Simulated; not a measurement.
# HOs, r2SCAN: a self-consistent calculation at fixed positions

Program: an electronic-structure code (development build), plane waves with its own PAW datasets. The cell is a known structure type with other elements put in, then strained and with its atoms displaced. It was generated, and needn't be a real material.

## Input

Lengths are in Å, energies in eV and positions fractional. Keys for the starting density, mixing and convergence are left out.

```yaml
crystal:
  lattice:
    - [0.012309, 2.156437, 2.117036]
    - [2.076935, 0.015451, 2.113894]
    - [2.100984, 2.177344, -0.008598]
  atoms:
    - { symbol: H, position: [0.021325, 0.98458, 0.995247] }
    - { symbol: Os, position: [0.498991, 0.507708, 0.489297] }
kpoints:
  mp_grid: { grid: [7, 7, 7], shift: [0.0, 0.5, 0.0] }
magnetization:
  spin_polarized: false
scf:
  occupations: { method: fermi_dirac }
  lower_state_search: "off"
hamiltonian:
  pseudopotentials: { kind: paw }
  xc: r2scan
basis:
  ecutwfc: 500
```

## Result

- Free energy: -11412.1375 eV per cell, -5706.0687 eV per atom (its zero depends on the PAW datasets)
- Energy extrapolated to zero smearing: -11412.1191 eV per cell
- Valence electrons: 17
- k-points at the start of the run: 172
- Spin: not polarised

Electrons near each atom are the smooth valence density's integral over a sphere (radii in Å: H 0.66, Os 1.40). The spheres may overlap, only waves up to 11 Å⁻¹ are summed, and the values aren't ionic charges.

| Atom | Electrons |
|---|---|
| H 1 | 0.61 |
| Os 2 | 14.68 |

Long-wave Fourier components of the smooth valence density, as its integral over the cell times exp(-iG·r), in electrons:

| h k l | d, Å | Re | Im |
|---|---|---|---|
| 0 0 1 | 2.469 | -6.64 | -0.47 |
| 1 1 1 | 2.455 | -6.60 | -0.18 |
| 1 0 0 | 2.436 | -6.54 | -0.12 |
| 0 1 0 | 2.431 | -6.51 | 0.39 |
| 1 0 1 | 2.159 | 6.23 | 0.39 |
| 1 1 0 | 2.120 | 6.04 | -0.25 |
| 0 1 1 | 2.083 | 5.85 | 0.15 |
| 0 1 -1 | 1.514 | 2.87 | -0.29 |
| 1 1 2 | 1.512 | 2.85 | 0.25 |
| 2 1 1 | 1.511 | 2.86 | 0.05 |
| 1 0 -1 | 1.490 | 2.73 | -0.19 |
| 1 -1 0 | 1.486 | 2.71 | 0.09 |
| 1 2 1 | 1.482 | 2.69 | -0.04 |
| 1 0 2 | 1.303 | -1.45 | -0.23 |

This state isn't known to be the ground state.
